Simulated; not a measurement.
# AlPO4Sb, PBE0: a self-consistent calculation at fixed positions

Program: an electronic-structure code (development build), plane waves with its own PAW datasets. The cell is a crystal's, with a point defect. It was generated, and needn't be a real material.

## Input

Lengths are in Å, energies in eV and positions fractional. Keys for the starting density, mixing and convergence are left out.

```yaml
crystal:
  lattice:
    - [-2.729779, 2.910686, 3.580957]
    - [3.095439, -3.009303, 3.92213]
    - [2.603788, 2.883312, -3.653425]
  atoms:
    - { symbol: Al, position: [0.031845, 0.032918, 0.032972] }
    - { symbol: P, position: [0.247076, 0.74966, 0.52716] }
    - { symbol: O, position: [0.374764, 0.4153, 0.514302] }
    - { symbol: O, position: [0.615855, 0.114093, 0.978583] }
    - { symbol: O, position: [0.878578, 0.879537, 0.481601] }
    - { symbol: O, position: [0.13797, 0.635298, 0.044393] }
    - { symbol: Sb, position: [0.720937, 0.579454, 0.039187] }
kpoints:
  mp_grid: { grid: [3, 2, 3], shift: [0, 0, 0] }
magnetization:
  spin_polarized: false
scf:
  occupations: { method: fermi_dirac }
hamiltonian:
  pseudopotentials: { kind: paw }
  xc: pbe0
basis:
  ecutwfc: 420
```

## Result

The hybrid ran on the mesh above. Its free energy and density were then corrected to a 4×4×5 mesh, by adding the change that a PBE run showed between the two meshes.

- Free energy: -10041.8573 eV per cell, -1434.5510 eV per atom (its zero depends on the PAW datasets)
- Valence electrons: 47
- k-points at the start of the run: 10
- Spin: not polarised

Electrons near each atom are the smooth valence density's integral over a sphere (radii in Å: Al 1.40, P 1.39, O 0.95, Sb 1.40). The spheres may overlap, only waves up to 11 Å⁻¹ are summed, and the values aren't ionic charges.

| Atom | Electrons |
|---|---|
| Al 1 | 1.58 |
| P 2 | 4.16 |
| O 3 | 5.56 |
| O 4 | 5.46 |
| O 5 | 5.72 |
| O 6 | 5.51 |
| Sb 7 | 13.31 |

Long-wave Fourier components of the smooth valence density, as its integral over the cell times exp(-iG·r), in electrons:

| h k l | d, Å | Re | Im |
|---|---|---|---|
| 0 1 0 | 4.742 | -9.14 | 9.65 |
| 0 1 -1 | 4.628 | -10.2 | -1.19 |
| 1 0 0 | 4.528 | -1.28 | 7.44 |
| 1 0 -1 | 4.327 | -3.99 | 14.7 |
| 1 -1 0 | 4.141 | 5.00 | -6.91 |
| 0 0 1 | 3.970 | 8.40 | -3.20 |
| 1 1 -1 | 3.738 | -4.48 | -10.7 |
| 0 2 -1 | 2.900 | 6.08 | -22.6 |
| 1 -1 1 | 2.894 | -11.9 | -8.48 |
| 1 -1 -1 | 2.838 | -8.42 | -6.25 |
| 1 1 0 | 2.793 | 0.25 | 9.15 |
| 2 0 -1 | 2.664 | -5.19 | -20.5 |
| 1 1 -2 | 2.655 | 3.03 | 8.43 |
| 1 -2 1 | 2.527 | -4.85 | 3.61 |

This state isn't known to be the ground state.
